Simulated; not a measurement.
# Ni2Ho2, r2SCAN +U: a self-consistent calculation at fixed positions

Program: an electronic-structure code (development build), plane waves with its own PAW datasets. The cell is a known structure type with other elements put in, at an estimated volume. It was generated, and needn't be a real material.

## Input

Lengths are in Å, energies in eV and positions fractional. Keys for the starting density, mixing and convergence are left out.

```yaml
crystal:
  lattice:
    - [3.27015302, 0.0, 0.0]
    - [0.0, 3.27015302, 0.0]
    - [0.0, 0.0, 6.76583417]
  atoms:
    - { symbol: Ni, position: [0.0, 0.0, 0.0], spin: 2.0 }
    - { symbol: Ni, position: [0.0, 0.0, 0.5], spin: -2.0 }
    - { symbol: Ho, position: [0.5, 0.5, 0.25], spin: 4.0 }
    - { symbol: Ho, position: [0.5, 0.5, 0.75], spin: -4.0 }
kpoints:
  mp_grid: { grid: [6, 6, 3], shift: [0.5, 0.5, 0.5] }
magnetization:
  spin_polarized: true
scf:
  occupations: { method: fermi_dirac }
hamiltonian:
  pseudopotentials: { kind: paw }
  xc: r2scan
  hubbard: { projectors: atomic, sites: [{ species: Ni, l: d, u_eff: 5.35 }] }
basis:
  ecutwfc: 500
```

## Result

- Free energy: -34352.4044 eV per cell, -8588.1011 eV per atom (its zero depends on the PAW datasets)
- Energy extrapolated to zero smearing: -34352.3768 eV per cell
- Valence electrons: 78
- k-points at the start of the run: 54 (the crystal's symmetry wasn't imposed)
- Spin: collinear
- Total spin moment of the cell: about 0.0 μB

Electrons near each atom are the smooth valence density's integral over a sphere (radii in Å: Ni 1.38, Ho 1.40). The spheres may overlap, only waves up to 11 Å⁻¹ are summed, and the values aren't ionic charges. The spin moments are the program's own, from other spheres that don't overlap.

| Atom | Electrons | Spin moment, μB |
|---|---|---|
| Ni 1 | 17.59 | 0.85 |
| Ni 2 | 17.59 | -0.85 |
| Ho 3 | 18.89 | 3.97 |
| Ho 4 | 18.89 | -3.97 |

Long-wave Fourier components of the smooth valence density, as the integral over the cell of the density times exp(-iG·r), in electrons:

| h k l | d, Å | Re | Im |
|---|---|---|---|
| 0 0 2 | 3.383 | -0.22 | -0.01 |
| 0 1 0 | 3.270 | 0.08 | 0.00 |
| 1 0 0 | 3.270 | 0.08 | 0.00 |
| 0 1 2 | 2.351 | 45.6 | 0.01 |
| 0 1 -2 | 2.351 | 45.6 | -0.01 |
| 1 0 2 | 2.351 | 45.6 | 0.01 |
| 1 0 -2 | 2.351 | 45.6 | -0.01 |
| 1 1 0 | 2.312 | 45.1 | 0.00 |
| 1 -1 0 | 2.312 | 45.1 | 0.00 |
| 1 1 2 | 1.909 | 2.45 | 0.00 |
| 1 1 -2 | 1.909 | 2.45 | 0.00 |
| 1 -1 2 | 1.909 | 2.46 | 0.00 |
| 1 -1 -2 | 1.909 | 2.46 | 0.00 |
| 0 0 4 | 1.692 | 32.3 | 0.02 |

A later search on this cell and these settings reached a state 3.7 meV per atom lower, so the state above isn't the ground state. An open f shell has many self-consistent states, and a run often ends in a higher one.
